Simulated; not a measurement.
# Al2K2O3, r2SCAN: a self-consistent calculation at fixed positions

Program: an electronic-structure code (development build), plane waves with its own PAW datasets. The cell is a crystal's, with a point defect. It was generated, and needn't be a real material.

## Input

Lengths are in Å, energies in eV and positions fractional. Keys for the starting density, mixing and convergence are left out.

```yaml
crystal:
  lattice:
    - [-0.004118, 3.907924, 3.886907]
    - [3.933501, -0.021886, 3.904676]
    - [3.946569, 3.938761, -0.034954]
  atoms:
    - { symbol: Al, position: [0.132104, 0.106911, 0.130076] }
    - { symbol: Al, position: [0.867248, 0.890205, 0.865069] }
    - { symbol: K, position: [0.374657, 0.378264, 0.378479] }
    - { symbol: K, position: [0.612374, 0.630749, 0.633872] }
    - { symbol: O, position: [0.501558, 0.008721, 0.992908] }
    - { symbol: O, position: [0.984702, 0.989306, 0.508953] }
    - { symbol: O, position: [0.998918, 0.485899, 0.002936] }
kpoints:
  mp_grid: { grid: [4, 4, 4], shift: [0.5, 0.0, 0.0] }
magnetization:
  spin_polarized: false
scf:
  occupations: { method: fermi_dirac, width: 0.0717 }
  lower_state_search: "off"
hamiltonian:
  pseudopotentials: { kind: paw }
  xc: r2scan
basis:
  ecutwfc: 500
```

## Result

- Free energy: -5878.6858 eV per cell, -839.8123 eV per atom (its zero depends on the PAW datasets)
- Energy extrapolated to zero smearing: -5878.6858 eV per cell
- Valence electrons: 42
- k-points at the start of the run: 32
- Spin: not polarised

Electrons near each atom are the smooth valence density's integral over a sphere (radii in Å: Al 1.40, K 1.40, O 0.95). The spheres may overlap, only waves up to 11 Å⁻¹ are summed, and the values aren't ionic charges.

| Atom | Electrons |
|---|---|
| Al 1 | 4.27 |
| Al 2 | 4.43 |
| K 3 | 7.82 |
| K 4 | 7.83 |
| O 5 | 5.92 |
| O 6 | 5.90 |
| O 7 | 5.81 |

Long-wave Fourier components of the smooth valence density, as its integral over the cell times exp(-iG·r), in electrons:

| h k l | d, Å | Re | Im |
|---|---|---|---|
| 0 0 1 | 4.568 | -1.66 | 0.86 |
| 0 1 0 | 4.548 | -1.55 | -0.13 |
| 1 0 0 | 4.521 | -2.19 | 0.22 |
| 1 1 1 | 4.514 | -8.80 | -1.19 |
| 0 1 1 | 3.942 | -5.25 | -0.43 |
| 1 0 1 | 3.934 | -4.94 | -0.47 |
| 1 1 0 | 3.913 | -4.61 | 0.71 |
| 0 1 -1 | 2.793 | 5.71 | -1.39 |
| 1 1 2 | 2.788 | -14.1 | 0.45 |
| 1 0 -1 | 2.783 | 5.58 | 0.39 |
| 1 -1 0 | 2.781 | 5.60 | 0.92 |
| 1 2 1 | 2.771 | -14.0 | 0.82 |
| 2 1 1 | 2.756 | -13.8 | -1.53 |
| 1 0 2 | 2.383 | 9.28 | -0.71 |

This state isn't known to be the ground state.
